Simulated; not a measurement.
# Te6Rb2Hf2Ag2Au, PBE: a self-consistent calculation at fixed positions

Program: an electronic-structure code (development build), plane waves with its own PAW datasets. The cell is a crystal's, with a point defect. It was generated, and needn't be a real material.

## Input

Lengths are in Å, energies in eV and positions fractional. Keys for the starting density, mixing and convergence are left out.

```yaml
crystal:
  lattice:
    - [8.82969, -0.000577, 0.001448]
    - [-0.00027, 4.137729, -0.002429]
    - [-3.904747, -0.005572, 9.915836]
  atoms:
    - { symbol: Te, position: [0.111311, 0.78107, 0.864358] }
    - { symbol: Te, position: [0.909756, 0.253417, 0.146482] }
    - { symbol: Rb, position: [0.725065, 0.253734, 0.721434] }
    - { symbol: Rb, position: [0.2466, 0.706059, 0.283645] }
    - { symbol: Te, position: [0.465911, 0.252132, 0.127079] }
    - { symbol: Te, position: [0.553191, 0.74348, 0.875462] }
    - { symbol: Hf, position: [0.719643, 0.789139, 0.187801] }
    - { symbol: Hf, position: [0.307107, 0.235755, 0.841752] }
    - { symbol: Te, position: [0.741426, 0.780041, 0.453617] }
    - { symbol: Te, position: [0.263866, 0.244557, 0.559245] }
    - { symbol: Ag, position: [0.060304, 0.735356, 0.602468] }
    - { symbol: Ag, position: [0.936978, 0.268938, 0.409221] }
    - { symbol: Au, position: [0.811146, 0.925656, 0.963876] }
kpoints:
  mp_grid: { grid: [3, 4, 2], shift: [0.5, 0.0, 0.0] }
magnetization:
  spin_polarized: false
scf:
  occupations: { method: fermi_dirac }
  lower_state_search: "off"
hamiltonian:
  pseudopotentials: { kind: paw }
  xc: pbe
basis:
  ecutwfc: 420
```

## Result

- Free energy: -108191.0327 eV per cell, -8322.3871 eV per atom (its zero depends on the PAW datasets)
- Energy extrapolated to zero smearing: -108190.9647 eV per cell
- Valence electrons: 223
- k-points at the start of the run: 14
- Spin: not polarised

Electrons near each atom are the smooth valence density's integral over a sphere (radii in Å: Te 1.40, Rb 1.40, Hf 1.40, Ag 1.40, Au 1.40). The spheres may overlap, only waves up to 11 Å⁻¹ are summed, and the values aren't ionic charges.

| Atom | Electrons |
|---|---|
| Te 1 | 14.30 |
| Te 2 | 14.62 |
| Rb 3 | 7.55 |
| Rb 4 | 7.49 |
| Te 5 | 14.27 |
| Te 6 | 14.58 |
| Hf 7 | 24.01 |
| Hf 8 | 23.98 |
| Te 9 | 14.25 |
| Te 10 | 14.22 |
| Ag 11 | 18.18 |
| Ag 12 | 18.19 |
| Au 13 | 18.49 |

Long-wave Fourier components of the smooth valence density, as its integral over the cell times exp(-iG·r), in electrons:

| h k l | d, Å | Re | Im |
|---|---|---|---|
| 0 0 1 | 9.916 | 19.3 | 3.42 |
| 1 0 0 | 8.216 | 18.7 | 17.8 |
| 1 0 -1 | 7.908 | -76.8 | 14.5 |
| 1 0 1 | 5.425 | 16.4 | 8.24 |
| 1 0 -2 | 5.163 | 4.22 | 9.55 |
| 0 0 2 | 4.958 | 3.79 | 9.73 |
| 2 0 -1 | 4.409 | -18.8 | 11.7 |
| 0 1 0 | 4.138 | 19.0 | 5.31 |
| 2 0 0 | 4.108 | -30.7 | 11.7 |
| 2 0 -2 | 3.954 | 14.0 | 20.5 |
| 0 1 -1 | 3.820 | 15.6 | 1.12 |
| 0 1 1 | 3.817 | 16.9 | 5.94 |
| 1 -1 0 | 3.696 | 38.6 | 9.20 |
| 1 1 0 | 3.695 | -34.3 | 21.9 |

This state isn't known to be the ground state.
